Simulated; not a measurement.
# In2ZnTe4, a composed functional: a self-consistent calculation at fixed positions

Program: an electronic-structure code (development build), plane waves with its own PAW datasets. The cell is strained, with displaced atoms. It was generated, and needn't be a real material.

## Input

Lengths are in Å, energies in eV and positions fractional. Keys for the starting density, mixing and convergence are left out.

```yaml
crystal:
  lattice:
    - [0.015909, 6.040862, -0.013854]
    - [6.182422, 0.015909, -0.036166]
    - [3.13532, 3.042235, -6.205707]
  atoms:
    - { symbol: In, position: [0.446078, 0.465141, 0.01033] }
    - { symbol: In, position: [0.741848, 0.245584, 0.499469] }
    - { symbol: Zn, position: [0.993712, 0.018103, 0.977271] }
    - { symbol: Te, position: [0.415294, 0.372018, 0.764167] }
    - { symbol: Te, position: [0.627929, 0.119691, 0.238803] }
    - { symbol: Te, position: [0.897879, 0.880619, 0.742522] }
    - { symbol: Te, position: [0.187516, 0.620394, 0.238156] }
kpoints:
  mp_grid: { grid: [2, 2, 2], shift: [0, 0, 0] }
magnetization:
  spin_polarized: false
scf:
  occupations: { method: cold, width: 0.05 }
hamiltonian:
  pseudopotentials: { kind: paw }
  xc:
    exchange: pbe
    correlation: pbe
    exx: { coeff: 0.249, omega: 0.279 }
basis:
  ecutwfc: 420
```

## Result

The hybrid ran on the mesh above. Its free energy and density were then corrected to a 4×3×3 mesh, by adding the change that a PBE run showed between the two meshes.

- Free energy: -42459.2835 eV per cell, -6065.6119 eV per atom (its zero depends on the PAW datasets)
- Valence electrons: 102
- k-points at the start of the run: 8
- Spin: not polarised

Electrons near each atom are the smooth valence density's integral over a sphere (radii in Å: In 1.40, Zn 1.40, Te 1.40). The spheres may overlap, only waves up to 11 Å⁻¹ are summed, and the values aren't ionic charges.

| Atom | Electrons |
|---|---|
| In 1 | 12.05 |
| In 2 | 11.54 |
| Zn 3 | 11.16 |
| Te 4 | 14.52 |
| Te 5 | 14.24 |
| Te 6 | 14.21 |
| Te 7 | 14.30 |

Long-wave Fourier components of the smooth valence density, as its integral over the cell times exp(-iG·r), in electrons:

| h k l | d, Å | Re | Im |
|---|---|---|---|
| 0 0 1 | 6.180 | 13.2 | 0.81 |
| 0 1 1 | 5.555 | -1.18 | 8.58 |
| 0 1 0 | 5.503 | 0.89 | -14.5 |
| 1 0 1 | 5.437 | -5.08 | -9.30 |
| 1 0 0 | 5.418 | -4.98 | 5.92 |
| 1 1 1 | 4.332 | 8.75 | 7.50 |
| 1 -1 0 | 4.309 | 10.1 | 3.52 |
| 1 1 2 | 3.566 | 19.5 | -35.8 |
| 1 -1 -1 | 3.543 | 16.1 | -39.5 |
| 1 1 0 | 3.528 | 32.9 | 46.2 |
| 1 -1 1 | 3.527 | 33.6 | 44.8 |
| 0 1 2 | 3.447 | 2.47 | -9.11 |
| 1 0 2 | 3.411 | 4.77 | 8.43 |
| 0 1 -1 | 3.410 | -0.99 | 2.23 |

This state isn't known to be the ground state.
